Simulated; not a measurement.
# U2Na2O8, LDA: a self-consistent calculation at fixed positions

Program: an electronic-structure code (development build), plane waves with its own PAW datasets. The cell matches entry 9001846 of the Crystallography Open Database, at 1.000 times its volume per atom.

## Input

Lengths are in Å, energies in eV and positions fractional. Keys for the starting density, mixing and convergence are left out.

```yaml
crystal:
  lattice:
    - [0.0, 2.28284, 11.77334]
    - [3.954, 0.0, 0.0]
    - [0.0, -2.28284, 5.88667]
  atoms:
    - { symbol: U, position: [0.0, 0.0, 0.0], spin: 2.0 }
    - { symbol: U, position: [0.5, 0.5, 0.0], spin: 2.0 }
    - { symbol: Na, position: [0.0, 0.5, 0.5], spin: 0.0 }
    - { symbol: Na, position: [0.5, 0.0, 0.5], spin: 0.0 }
    - { symbol: O, position: [0.1069, 0.0, 0.1069], spin: 0.0 }
    - { symbol: O, position: [0.6069, 0.5, 0.1069], spin: 0.0 }
    - { symbol: O, position: [0.3931, 0.5, 0.8931], spin: 0.0 }
    - { symbol: O, position: [0.8931, 0.0, 0.8931], spin: 0.0 }
    - { symbol: O, position: [0.3488, 0.0, 0.3488], spin: 0.0 }
    - { symbol: O, position: [0.8488, 0.5, 0.3488], spin: 0.0 }
    - { symbol: O, position: [0.1512, 0.5, 0.6512], spin: 0.0 }
    - { symbol: O, position: [0.6512, 0.0, 0.6512], spin: 0.0 }
kpoints:
  mp_grid: { grid: [3, 5, 5], shift: [0.0, 0.5, 0.0] }
magnetization:
  spin_polarized: true
scf:
  occupations: { method: methfessel_paxton, width: 0.0658 }
hamiltonian:
  pseudopotentials: { kind: paw }
  xc: lda
basis:
  ecutwfc: 420
```

## Result

- Free energy: -34811.3396 eV per cell, -2900.9450 eV per atom (its zero depends on the PAW datasets)
- Energy extrapolated to zero smearing: -34811.3400 eV per cell
- Valence electrons: 94
- k-points at the start of the run: 24
- Spin: collinear, with every site's spin moment under 0.01 μB

Electrons near each atom are the smooth valence density's integral over a sphere (radii in Å: U 1.40, Na 1.40, O 0.95). The spheres may overlap, only waves up to 11 Å⁻¹ are summed, and the values aren't ionic charges.

| Atom | Electrons |
|---|---|
| U 1 | 11.71 |
| U 2 | 11.71 |
| Na 3 | 8.29 |
| Na 4 | 8.29 |
| O 5 | 5.70 |
| O 6 | 5.70 |
| O 7 | 5.70 |
| O 8 | 5.70 |
| O 9 | 5.60 |
| O 10 | 5.60 |
| O 11 | 5.60 |
| O 12 | 5.60 |

Long-wave Fourier components of the smooth valence density, as the integral over the cell of the density times exp(-iG·r), in electrons:

| h k l | d, Å | Re | Im |
|---|---|---|---|
| 2 0 1 | 5.887 | 16.7 | 0.00 |
| 1 1 0 | 3.362 | 2.77 | 0.00 |
| 1 -1 0 | 3.362 | 2.77 | 0.00 |
| 0 0 1 | 3.362 | 2.77 | 0.00 |
| 1 1 1 | 3.193 | 23.7 | 0.00 |
| 1 -1 1 | 3.193 | 23.7 | 0.00 |
| 2 0 0 | 3.193 | 23.8 | 0.00 |
| 4 0 2 | 2.943 | 26.9 | 0.00 |
| 3 1 1 | 2.706 | -6.23 | 0.00 |
| 3 -1 1 | 2.706 | -6.23 | 0.00 |
| 2 0 2 | 2.706 | -6.24 | 0.00 |
| 3 1 2 | 2.458 | -20.4 | 0.00 |
| 3 -1 2 | 2.458 | -20.4 | 0.00 |
| 4 0 1 | 2.458 | -20.4 | 0.00 |

This state isn't known to be the ground state. An open f shell has many self-consistent states, and a run often ends in a higher one.
